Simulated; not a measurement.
# Cl2Pb2Ba2, PBE: a self-consistent calculation at fixed positions

Program: an electronic-structure code (development build), plane waves with its own PAW datasets. The cell is a known structure type with other elements put in, then strained and with its atoms displaced. It was generated, and needn't be a real material.

## Input

Lengths are in Å, energies in eV and positions fractional. Keys for the starting density, mixing and convergence are left out.

```yaml
crystal:
  lattice:
    - [5.153049, 0.00391, -0.021853]
    - [-2.573138, 4.464878, 0.01203]
    - [-0.044252, 0.002582, 10.424686]
  atoms:
    - { symbol: Cl, position: [0.302238, 0.666311, 0.73842] }
    - { symbol: Cl, position: [0.664064, 0.309189, 0.244466] }
    - { symbol: Pb, position: [0.350873, 0.679015, 0.237762] }
    - { symbol: Pb, position: [0.637616, 0.345931, 0.73568] }
    - { symbol: Ba, position: [0.993911, 0.008472, 0.988563] }
    - { symbol: Ba, position: [0.036499, 0.08796, 0.500371] }
kpoints:
  mp_grid: { grid: [4, 4, 2], shift: [0.5, 0.0, 0.0] }
magnetization:
  spin_polarized: false
scf:
  occupations: { method: fermi_dirac, width: 0.0835 }
  lower_state_search: "off"
hamiltonian:
  pseudopotentials: { kind: paw }
  xc: pbe
basis:
  ecutwfc: 420
```

## Result

- Free energy: -37874.9757 eV per cell, -6312.4960 eV per atom (its zero depends on the PAW datasets)
- Energy extrapolated to zero smearing: -37874.9039 eV per cell
- Valence electrons: 62
- k-points at the start of the run: 16
- Spin: not polarised

Electrons near each atom are the smooth valence density's integral over a sphere (radii in Å: Cl 1.28, Pb 1.40, Ba 1.40). The spheres may overlap, only waves up to 11 Å⁻¹ are summed, and the values aren't ionic charges.

| Atom | Electrons |
|---|---|
| Cl 1 | 6.16 |
| Cl 2 | 6.16 |
| Pb 3 | 11.96 |
| Pb 4 | 11.98 |
| Ba 5 | 7.29 |
| Ba 6 | 7.30 |

Long-wave Fourier components of the smooth valence density, as its integral over the cell times exp(-iG·r), in electrons:

| h k l | d, Å | Re | Im |
|---|---|---|---|
| 0 0 1 | 10.424 | -0.45 | 0.64 |
| 0 0 2 | 5.212 | -19.9 | -3.95 |
| 0 1 0 | 4.467 | -4.28 | -2.82 |
| 1 0 0 | 4.467 | -5.91 | -1.98 |
| 1 -1 0 | 4.461 | -3.01 | 1.25 |
| 1 0 -1 | 4.116 | 6.73 | -0.17 |
| 1 -1 -1 | 4.112 | -10.2 | -2.35 |
| 0 1 1 | 4.106 | 9.17 | 1.88 |
| 0 1 -1 | 4.105 | -7.06 | 5.01 |
| 1 0 1 | 4.095 | -6.16 | 1.38 |
| 1 -1 1 | 4.090 | 10.6 | 2.17 |
| 0 0 3 | 3.475 | 0.70 | 1.09 |
| 1 0 -2 | 3.404 | 22.0 | -2.73 |
| 1 -1 -2 | 3.402 | 19.4 | 0.42 |

This state isn't known to be the ground state.
